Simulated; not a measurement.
# SnLiPd2, a composed functional: a self-consistent calculation at fixed positions

Program: an electronic-structure code (development build), plane waves with its own PAW datasets. The cell matches entry 1538716 of the Crystallography Open Database, at 0.969 times its volume per atom.

## Input

Lengths are in Å, energies in eV and positions fractional. Keys for the starting density, mixing and convergence are left out.

```yaml
crystal:
  lattice:
    - [0.0, 3.09891756, 3.09891756]
    - [3.09891756, 0.0, 3.09891756]
    - [3.09891756, 3.09891756, 0.0]
  atoms:
    - { symbol: Sn, position: [0.0, 0.0, 0.0] }
    - { symbol: Li, position: [0.5, 0.5, 0.5] }
    - { symbol: Pd, position: [0.25, 0.25, 0.25], spin: 1.0 }
    - { symbol: Pd, position: [0.75, 0.75, 0.75], spin: 1.0 }
kpoints:
  mp_grid: { grid: [3, 3, 3], shift: [0, 0, 0] }
magnetization:
  spin_polarized: true
scf:
  occupations: { method: cold, width: 0.0272 }
hamiltonian:
  pseudopotentials: { kind: paw }
  xc: { exchange: pbe, correlation: pbe, exx: { coeff: 0.191 } }
basis:
  ecutwfc: 420
```

## Result

The hybrid ran on the mesh above. Its free energy and density were then corrected to a 5×5×5 mesh, by adding the change that a PBE run showed between the two meshes.

- Free energy: -20182.9786 eV per cell, -5045.7447 eV per atom (its zero depends on the PAW datasets)
- Valence electrons: 53
- Spin: collinear
- Total spin moment of the cell: about 0.0 μB

Electrons near each atom are the smooth valence density's integral over a sphere (radii in Å: Sn 1.40, Li 1.40, Pd 1.40). The spheres may overlap, only waves up to 11 Å⁻¹ are summed, and the values aren't ionic charges. The spin moments are the program's own, from other spheres that don't overlap.

| Atom | Electrons | Spin moment, μB |
|---|---|---|
| Sn 1 | 12.50 | 0.03 |
| Li 2 | 3.10 | 0.02 |
| Pd 3 | 17.44 | 0.03 |
| Pd 4 | 17.44 | 0.03 |

Long-wave Fourier components of the smooth valence density, as its integral over the cell times exp(-iG·r), in electrons:

| h k l | d, Å | Re | Im |
|---|---|---|---|
| 0 0 1 | 3.578 | 7.23 | 0.00 |
| 0 1 0 | 3.578 | 7.23 | 0.00 |
| 1 0 0 | 3.578 | 7.23 | 0.00 |
| 1 1 1 | 3.578 | 7.23 | 0.00 |
| 0 1 1 | 3.099 | -13.7 | 0.00 |
| 1 0 1 | 3.099 | -13.7 | 0.00 |
| 1 1 0 | 3.099 | -13.7 | 0.00 |
| 0 1 -1 | 2.191 | 24.2 | 0.00 |
| 1 0 -1 | 2.191 | 24.3 | 0.00 |
| 1 1 2 | 2.191 | 24.2 | 0.00 |
| 1 2 1 | 2.191 | 24.3 | 0.00 |
| 1 -1 0 | 2.191 | 24.2 | 0.00 |
| 2 1 1 | 2.191 | 24.2 | 0.00 |
| 0 1 2 | 1.869 | 3.30 | 0.00 |

This state isn't known to be the ground state.
